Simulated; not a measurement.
# Nd4Bi4, PBE: a self-consistent calculation at fixed positions

Program: an electronic-structure code (development build), plane waves with its own PAW datasets. The cell is strained, with displaced atoms. It was generated, and needn't be a real material.

## Input

Lengths are in Å, energies in eV and positions fractional. Keys for the starting density, mixing and convergence are left out.

```yaml
crystal:
  lattice:
    - [-3.285789, 3.264706, 6.562803]
    - [3.279881, -3.273189, 6.564091]
    - [3.279078, 3.265191, -0.003598]
  atoms:
    - { symbol: Nd, position: [0.044136, 0.962077, 0.031651] }
    - { symbol: Nd, position: [0.012634, 0.547915, 0.542296] }
    - { symbol: Nd, position: [0.582595, 0.954861, 0.435698] }
    - { symbol: Nd, position: [0.495468, 0.478677, 0.038651] }
    - { symbol: Bi, position: [0.2702, 0.227539, 0.019251] }
    - { symbol: Bi, position: [0.24567, 0.809443, 0.481021] }
    - { symbol: Bi, position: [0.69804, 0.291352, 0.541843] }
    - { symbol: Bi, position: [0.801869, 0.758436, 0.011368] }
kpoints:
  mp_grid: { grid: [3, 3, 4], shift: [0.0, 0.0, 0.5] }
magnetization:
  spin_polarized: false
scf:
  occupations: { method: fermi_dirac }
  lower_state_search: "off"
hamiltonian:
  pseudopotentials: { kind: paw }
  xc: pbe
basis:
  ecutwfc: 420
```

## Result

- Free energy: -78907.2414 eV per cell, -9863.4052 eV per atom (its zero depends on the PAW datasets)
- Energy extrapolated to zero smearing: -78905.9417 eV per cell
- Valence electrons: 116
- k-points at the start of the run: 18
- Spin: not polarised

Electrons near each atom are the smooth valence density's integral over a sphere (radii in Å: Nd 1.40, Bi 1.40). The spheres may overlap, only waves up to 11 Å⁻¹ are summed, and the values aren't ionic charges.

| Atom | Electrons |
|---|---|
| Nd 1 | 11.66 |
| Nd 2 | 11.51 |
| Nd 3 | 11.57 |
| Nd 4 | 11.54 |
| Bi 5 | 12.94 |
| Bi 6 | 13.14 |
| Bi 7 | 13.03 |
| Bi 8 | 13.23 |

Long-wave Fourier components of the smooth valence density, as its integral over the cell times exp(-iG·r), in electrons:

| h k l | d, Å | Re | Im |
|---|---|---|---|
| 0 1 0 | 7.571 | 3.91 | 7.83 |
| 1 0 0 | 7.569 | -0.24 | 0.07 |
| 1 1 0 | 6.563 | 1.15 | 9.56 |
| 1 -1 0 | 4.633 | 3.87 | -17.8 |
| 0 0 1 | 4.628 | 1.07 | -6.16 |
| 1 2 0 | 3.957 | -2.86 | -8.27 |
| 2 1 0 | 3.956 | -14.3 | -4.39 |
| 1 0 -1 | 3.956 | 6.14 | -10.2 |
| 0 1 1 | 3.953 | 4.66 | -10.1 |
| 0 1 -1 | 3.944 | -2.58 | 2.81 |
| 1 0 1 | 3.940 | 0.33 | -0.78 |
| 0 2 0 | 3.785 | -5.83 | 15.8 |
| 1 1 -1 | 3.785 | -6.47 | 1.58 |
| 2 0 0 | 3.784 | -7.21 | -10.6 |

This state isn't known to be the ground state.
